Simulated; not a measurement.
# BiRhCs2Br6, a composed functional: a self-consistent calculation at fixed positions

Program: an electronic-structure code (development build), plane waves with its own PAW datasets. The cell is a known structure type with other elements put in, at an estimated volume. It was generated, and needn't be a real material.

## Input

Lengths are in Å, energies in eV and positions fractional. Keys for the starting density, mixing and convergence are left out.

```yaml
crystal:
  lattice:
    - [0.0, 5.503459, 5.503459]
    - [5.503459, 0.0, 5.503459]
    - [5.503459, 5.503459, 0.0]
  atoms:
    - { symbol: Bi, position: [0.0, 0.0, 0.0] }
    - { symbol: Rh, position: [0.5, 0.5, 0.5] }
    - { symbol: Cs, position: [0.25, 0.25, 0.25] }
    - { symbol: Cs, position: [0.75, 0.75, 0.75] }
    - { symbol: Br, position: [0.25055, 0.74945, 0.25055] }
    - { symbol: Br, position: [0.25055, 0.74945, 0.74945] }
    - { symbol: Br, position: [0.74945, 0.25055, 0.74945] }
    - { symbol: Br, position: [0.74945, 0.25055, 0.25055] }
    - { symbol: Br, position: [0.25055, 0.25055, 0.74945] }
    - { symbol: Br, position: [0.74945, 0.74945, 0.25055] }
kpoints:
  mp_grid: { grid: [3, 3, 3], shift: [0.0, 0.0, 0.0] }
magnetization:
  spin_polarized: false
scf:
  occupations: { method: fermi_dirac }
  lower_state_search: "off"
hamiltonian:
  pseudopotentials: { kind: paw }
  xc: { exchange: r2scan, correlation: pbesol }
basis:
  ecutwfc: 500
```

## Result

- Free energy: -47046.9685 eV per cell, -4704.6969 eV per atom (its zero depends on the PAW datasets)
- Energy extrapolated to zero smearing: -47046.9211 eV per cell
- Valence electrons: 92
- k-points at the start of the run: 4
- Spin: not polarised

Electrons near each atom are the smooth valence density's integral over a sphere (radii in Å: Bi 1.40, Rh 1.40, Cs 1.40, Br 1.40). The spheres may overlap, only waves up to 11 Å⁻¹ are summed, and the values aren't ionic charges.

| Atom | Electrons |
|---|---|
| Bi 1 | 12.67 |
| Rh 2 | 15.89 |
| Cs 3 | 6.68 |
| Cs 4 | 6.68 |
| Br 5 | 6.15 |
| Br 6 | 6.15 |
| Br 7 | 6.15 |
| Br 8 | 6.15 |
| Br 9 | 6.15 |
| Br 10 | 6.15 |

Long-wave Fourier components of the smooth valence density, as its integral over the cell times exp(-iG·r), in electrons:

| h k l | d, Å | Re | Im |
|---|---|---|---|
| 0 0 1 | 6.355 | -2.79 | 0.00 |
| 0 1 0 | 6.355 | -2.79 | 0.00 |
| 1 0 0 | 6.355 | -2.79 | 0.00 |
| 1 1 1 | 6.355 | -2.79 | 0.00 |
| 0 1 1 | 5.503 | 25.0 | 0.00 |
| 1 0 1 | 5.503 | 25.0 | 0.00 |
| 1 1 0 | 5.503 | 25.0 | 0.00 |
| 0 1 -1 | 3.892 | 23.0 | 0.00 |
| 1 0 -1 | 3.892 | 23.0 | 0.00 |
| 1 1 2 | 3.892 | 23.0 | 0.00 |
| 1 -1 0 | 3.892 | 23.0 | 0.00 |
| 1 2 1 | 3.892 | 23.0 | 0.00 |
| 2 1 1 | 3.892 | 23.0 | 0.00 |
| 0 1 2 | 3.319 | -2.95 | 0.00 |

This state isn't known to be the ground state.
